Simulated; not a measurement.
# CoSn, r2SCAN: a self-consistent calculation at fixed positions

Program: an electronic-structure code (development build), plane waves with its own PAW datasets. The cell is a crystal's, with a point defect. It was generated, and needn't be a real material.

## Input

Lengths are in Å, energies in eV and positions fractional. Keys for the starting density, mixing and convergence are left out.

```yaml
crystal:
  lattice:
    - [0.047886, 2.975312, 3.015328]
    - [3.072746, -0.020232, 3.083447]
    - [3.038698, 3.009383, 0.013816]
  atoms:
    - { symbol: Co, position: [0.559276, 0.457255, 0.514897] }
    - { symbol: Sn, position: [0.242239, 0.23275, 0.269144] }
kpoints:
  mp_grid: { grid: [5, 5, 5], shift: [0.0, 0.5, 0.5] }
magnetization:
  spin_polarized: false
scf:
  occupations: { method: fermi_dirac, width: 0.0474 }
  lower_state_search: "off"
hamiltonian:
  pseudopotentials: { kind: paw }
  xc: r2scan
basis:
  ecutwfc: 500
```

## Result

- Free energy: -11167.6831 eV per cell, -5583.8415 eV per atom (its zero depends on the PAW datasets)
- Energy extrapolated to zero smearing: -11167.6742 eV per cell
- Valence electrons: 31
- k-points at the start of the run: 63
- Spin: not polarised

Electrons near each atom are the smooth valence density's integral over a sphere (radii in Å: Co 1.39, Sn 1.40). The spheres may overlap, only waves up to 11 Å⁻¹ are summed, and the values aren't ionic charges.

| Atom | Electrons |
|---|---|
| Co 1 | 16.45 |
| Sn 2 | 12.27 |

Long-wave Fourier components of the smooth valence density, as its integral over the cell times exp(-iG·r), in electrons:

| h k l | d, Å | Re | Im |
|---|---|---|---|
| 0 1 0 | 3.540 | -12.1 | -12.8 |
| 1 1 1 | 3.509 | -13.6 | 11.8 |
| 0 0 1 | 3.488 | -14.5 | -7.81 |
| 1 0 0 | 3.436 | -12.0 | -4.08 |
| 1 1 0 | 3.041 | 4.51 | -2.62 |
| 0 1 1 | 3.031 | 4.28 | 2.33 |
| 1 0 1 | 3.002 | 3.15 | -5.12 |
| 1 2 1 | 2.176 | 16.1 | 1.58 |
| 0 1 -1 | 2.156 | 15.2 | 4.94 |
| 1 1 2 | 2.138 | 15.5 | -3.40 |
| 1 -1 0 | 2.128 | 13.7 | -6.40 |
| 1 0 -1 | 2.118 | 15.2 | -1.84 |
| 2 1 1 | 2.118 | 14.1 | -4.97 |
| 1 2 0 | 1.853 | -10.1 | 3.02 |

This state isn't known to be the ground state.
